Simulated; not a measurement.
# SbBa2O6Nd, PBE: a self-consistent calculation at fixed positions

Program: an electronic-structure code (development build), plane waves with its own PAW datasets. The cell is strained, with displaced atoms. It was generated, and needn't be a real material.

## Input

Lengths are in Å, energies in eV and positions fractional. Keys for the starting density, mixing and convergence are left out.

```yaml
crystal:
  lattice:
    - [-0.046629, 4.226915, 4.137098]
    - [4.212029, -0.054062, 4.14453]
    - [4.22005, 4.242369, -0.062083]
  atoms:
    - { symbol: Sb, position: [0.994827, 0.996231, 0.00595] }
    - { symbol: Ba, position: [0.313707, 0.248883, 0.200854] }
    - { symbol: Ba, position: [0.798252, 0.706348, 0.738684] }
    - { symbol: O, position: [0.731736, 0.241909, 0.241446] }
    - { symbol: O, position: [0.220954, 0.738243, 0.266032] }
    - { symbol: O, position: [0.243214, 0.771361, 0.75362] }
    - { symbol: O, position: [0.745588, 0.228224, 0.764223] }
    - { symbol: O, position: [0.199301, 0.23076, 0.772084] }
    - { symbol: O, position: [0.737849, 0.782129, 0.28531] }
    - { symbol: Nd, position: [0.473417, 0.496597, 0.541529] }
kpoints:
  mp_grid: { grid: [4, 4, 4], shift: [0.0, 0.0, 0.5] }
magnetization:
  spin_polarized: false
scf:
  occupations: { method: fermi_dirac }
  lower_state_search: "off"
hamiltonian:
  pseudopotentials: { kind: paw }
  xc: pbe
basis:
  ecutwfc: 420
```

## Result

- Free energy: -29126.6023 eV per cell, -2912.6602 eV per atom (its zero depends on the PAW datasets)
- Energy extrapolated to zero smearing: -29126.3210 eV per cell
- Valence electrons: 85
- k-points at the start of the run: 32
- Spin: not polarised

Electrons near each atom are the smooth valence density's integral over a sphere (radii in Å: Sb 1.40, Ba 1.40, O 0.95, Nd 1.40). The spheres may overlap, only waves up to 11 Å⁻¹ are summed, and the values aren't ionic charges.

| Atom | Electrons |
|---|---|
| Sb 1 | 13.99 |
| Ba 2 | 7.43 |
| Ba 3 | 7.41 |
| O 4 | 5.69 |
| O 5 | 5.69 |
| O 6 | 5.76 |
| O 7 | 5.74 |
| O 8 | 5.82 |
| O 9 | 5.72 |
| Nd 10 | 12.02 |

Long-wave Fourier components of the smooth valence density, as its integral over the cell times exp(-iG·r), in electrons:

| h k l | d, Å | Re | Im |
|---|---|---|---|
| 0 0 1 | 4.911 | 3.24 | 2.47 |
| 0 1 0 | 4.897 | 2.98 | -0.28 |
| 1 0 0 | 4.886 | 2.84 | -0.72 |
| 1 1 1 | 4.814 | 8.14 | 0.96 |
| 1 0 1 | 4.261 | 19.6 | 1.96 |
| 0 1 1 | 4.239 | 19.5 | -7.90 |
| 1 1 0 | 4.171 | 20.0 | 5.62 |
| 1 -1 0 | 3.019 | 12.2 | -1.17 |
| 0 1 -1 | 3.006 | 12.9 | -1.55 |
| 1 0 -1 | 2.993 | 11.8 | -2.24 |
| 1 1 2 | 2.991 | 12.0 | -3.70 |
| 2 1 1 | 2.956 | 13.3 | -3.58 |
| 1 2 1 | 2.954 | 13.7 | 3.21 |
| 1 -1 1 | 2.579 | 2.71 | 0.21 |

This state isn't known to be the ground state.
